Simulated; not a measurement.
# Y3O8Cu4, PBE: a self-consistent calculation at fixed positions

Program: an electronic-structure code (development build), plane waves with its own PAW datasets. The cell is a crystal's, with a point defect. It was generated, and needn't be a real material.

## Input

Lengths are in Å, energies in eV and positions fractional. Keys for the starting density, mixing and convergence are left out.

```yaml
crystal:
  lattice:
    - [5.396661, 3.072527, -0.032424]
    - [-1.793519, 3.063228, 0.008475]
    - [-0.065896, -0.006511, 11.514624]
  atoms:
    - { symbol: "Y", position: [0.00202, 0.005727, 0.989282], spin: 0.0 }
    - { symbol: "Y", position: [0.4483, 0.476356, 0.012153], spin: 0.0 }
    - { symbol: "Y", position: [0.9959, 0.015478, 0.514108], spin: 0.0 }
    - { symbol: O, position: [0.167149, 0.498581, 0.08166], spin: 0.0 }
    - { symbol: O, position: [0.704679, 0.978457, 0.078219], spin: 0.0 }
    - { symbol: O, position: [0.335742, 0.960519, 0.590245], spin: 0.0 }
    - { symbol: O, position: [0.848886, 0.493617, 0.588784], spin: 0.0 }
    - { symbol: O, position: [0.156034, 0.487562, 0.405181], spin: 0.0 }
    - { symbol: O, position: [0.63091, 0.974812, 0.414948], spin: 0.0 }
    - { symbol: O, position: [0.353236, 0.044324, 0.922962], spin: 0.0 }
    - { symbol: O, position: [0.844778, 0.488964, 0.913142], spin: 0.0 }
    - { symbol: Cu, position: [0.161743, 0.454008, 0.250044], spin: 1.0 }
    - { symbol: Cu, position: [0.670747, 0.972826, 0.243162], spin: -1.0 }
    - { symbol: Cu, position: [0.352307, 0.98261, 0.756227], spin: 1.0 }
    - { symbol: Cu, position: [0.803688, 0.542736, 0.736958], spin: -1.0 }
kpoints:
  mp_grid: { grid: [3, 5, 2], shift: [0.0, 0.5, 0.5] }
magnetization:
  spin_polarized: true
scf:
  occupations: { method: fermi_dirac }
hamiltonian:
  pseudopotentials: { kind: paw }
  xc: pbe
total_charge: -2
basis:
  ecutwfc: 420
```

## Result

- Free energy: -42576.4581 eV per cell, -2838.4305 eV per atom (its zero depends on the PAW datasets)
- Energy extrapolated to zero smearing: -42576.3977 eV per cell
- Valence electrons: 159
- k-points at the start of the run: 15
- Spin: collinear
- Total spin moment of the cell: about -0.9 μB

Electrons near each atom are the smooth valence density's integral over a sphere (radii in Å: Y 1.40, O 0.95, Cu 1.40). The spheres may overlap, only waves up to 11 Å⁻¹ are summed, and the values aren't ionic charges. The spin moments are the program's own, from other spheres that don't overlap.

| Atom | Electrons | Spin moment, μB |
|---|---|---|
| Y 1 | 9.25 | 0.00 |
| Y 2 | 9.57 | 0.00 |
| Y 3 | 9.05 | 0.00 |
| O 4 | 5.84 | 0.00 |
| O 5 | 5.72 | 0.00 |
| O 6 | 5.49 | -0.21 |
| O 7 | 5.77 | -0.02 |
| O 8 | 5.64 | -0.03 |
| O 9 | 5.39 | -0.52 |
| O 10 | 5.84 | 0.00 |
| O 11 | 5.70 | 0.00 |
| Cu 12 | 18.90 | -0.01 |
| Cu 13 | 18.58 | -0.07 |
| Cu 14 | 18.66 | -0.03 |
| Cu 15 | 18.92 | -0.01 |

Long-wave Fourier components of the smooth valence density, as its integral over the cell times exp(-iG·r), in electrons:

| h k l | d, Å | Re | Im |
|---|---|---|---|
| 0 0 1 | 11.514 | 10.7 | 0.85 |
| 1 0 0 | 6.209 | 5.97 | 0.25 |
| 0 0 2 | 5.757 | -22.4 | -4.48 |
| 1 0 -1 | 5.489 | -5.20 | 0.80 |
| 1 0 1 | 5.442 | -10.6 | -6.79 |
| 1 0 -2 | 4.244 | 5.79 | -2.55 |
| 1 0 2 | 4.200 | 15.4 | -6.36 |
| 0 0 3 | 3.838 | 10.2 | 2.11 |
| 0 1 0 | 3.549 | 6.47 | 2.56 |
| 0 1 1 | 3.396 | -9.98 | -1.32 |
| 0 1 -1 | 3.387 | 3.49 | -4.25 |
| 1 0 -3 | 3.280 | -3.20 | -8.84 |
| 1 0 3 | 3.250 | -1.14 | 8.35 |
| 2 0 0 | 3.105 | -29.8 | 3.21 |

This state isn't known to be the ground state.
